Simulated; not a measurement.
# Ba2Rb2F8, PBEsol: a self-consistent calculation at fixed positions

Program: an electronic-structure code (development build), plane waves with its own PAW datasets. The cell is a known structure type with other elements put in, at an estimated volume. It was generated, and needn't be a real material.

## Input

Lengths are in Å, energies in eV and positions fractional. Keys for the starting density, mixing and convergence are left out.

```yaml
crystal:
  lattice:
    - [4.528802, 0.0, 0.0]
    - [2.264401, -7.962994, 0.0]
    - [0.0, 0.0, -6.386257]
  atoms:
    - { symbol: Ba, position: [0.85166, 0.29668, 0.4658] }
    - { symbol: Ba, position: [0.14834, 0.70332, 0.9658] }
    - { symbol: Rb, position: [0.41447, 0.17106, 0.0] }
    - { symbol: Rb, position: [0.58553, 0.82894, 0.5] }
    - { symbol: F, position: [0.3045, 0.391, 0.1955] }
    - { symbol: F, position: [0.6955, 0.609, 0.6955] }
    - { symbol: F, position: [0.3347, 0.3306, 0.735] }
    - { symbol: F, position: [0.6653, 0.6694, 0.235] }
    - { symbol: F, position: [0.4755, 0.049, 0.3108] }
    - { symbol: F, position: [0.5245, 0.951, 0.8108] }
    - { symbol: F, position: [0.9211, 0.1578, 0.0092] }
    - { symbol: F, position: [0.0789, 0.8422, 0.5092] }
kpoints:
  mp_grid: { grid: [4, 3, 3], shift: [0.0, 0.0, 0.5] }
magnetization:
  spin_polarized: false
scf:
  occupations: { method: fermi_dirac }
  lower_state_search: "off"
hamiltonian:
  pseudopotentials: { kind: paw }
  xc: pbesol
basis:
  ecutwfc: 420
```

## Result

- Free energy: -24566.9721 eV per cell, -2047.2477 eV per atom (its zero depends on the PAW datasets)
- Energy extrapolated to zero smearing: -24566.8152 eV per cell
- Valence electrons: 94
- k-points at the start of the run: 14
- Spin: not polarised

Electrons near each atom are the smooth valence density's integral over a sphere (radii in Å: Ba 1.40, Rb 1.40, F 0.96). The spheres may overlap, only waves up to 11 Å⁻¹ are summed, and the values aren't ionic charges.

| Atom | Electrons |
|---|---|
| Ba 1 | 7.24 |
| Ba 2 | 7.24 |
| Rb 3 | 7.97 |
| Rb 4 | 7.97 |
| F 5 | 6.66 |
| F 6 | 6.66 |
| F 7 | 6.67 |
| F 8 | 6.67 |
| F 9 | 6.65 |
| F 10 | 6.65 |
| F 11 | 6.63 |
| F 12 | 6.63 |

Long-wave Fourier components of the smooth valence density, as its integral over the cell times exp(-iG·r), in electrons:

| h k l | d, Å | Re | Im |
|---|---|---|---|
| 0 1 0 | 7.963 | 6.01 | 0.00 |
| 0 1 1 | 4.982 | -3.29 | -10.9 |
| 0 1 -1 | 4.982 | 3.29 | -10.9 |
| 1 0 0 | 4.356 | -15.8 | 0.00 |
| 1 1 0 | 4.356 | -15.8 | 0.00 |
| 0 2 0 | 3.982 | -13.6 | 0.00 |
| 1 0 1 | 3.599 | -0.17 | -8.76 |
| 1 0 -1 | 3.599 | 0.17 | -8.76 |
| 1 1 1 | 3.599 | 0.17 | 8.76 |
| 1 1 -1 | 3.599 | -0.17 | 8.76 |
| 1 2 0 | 3.445 | 4.73 | 0.00 |
| 1 -1 0 | 3.445 | 4.73 | 0.00 |
| 0 2 1 | 3.379 | -5.05 | -17.9 |
| 0 2 -1 | 3.379 | 5.05 | -17.9 |

This state isn't known to be the ground state.
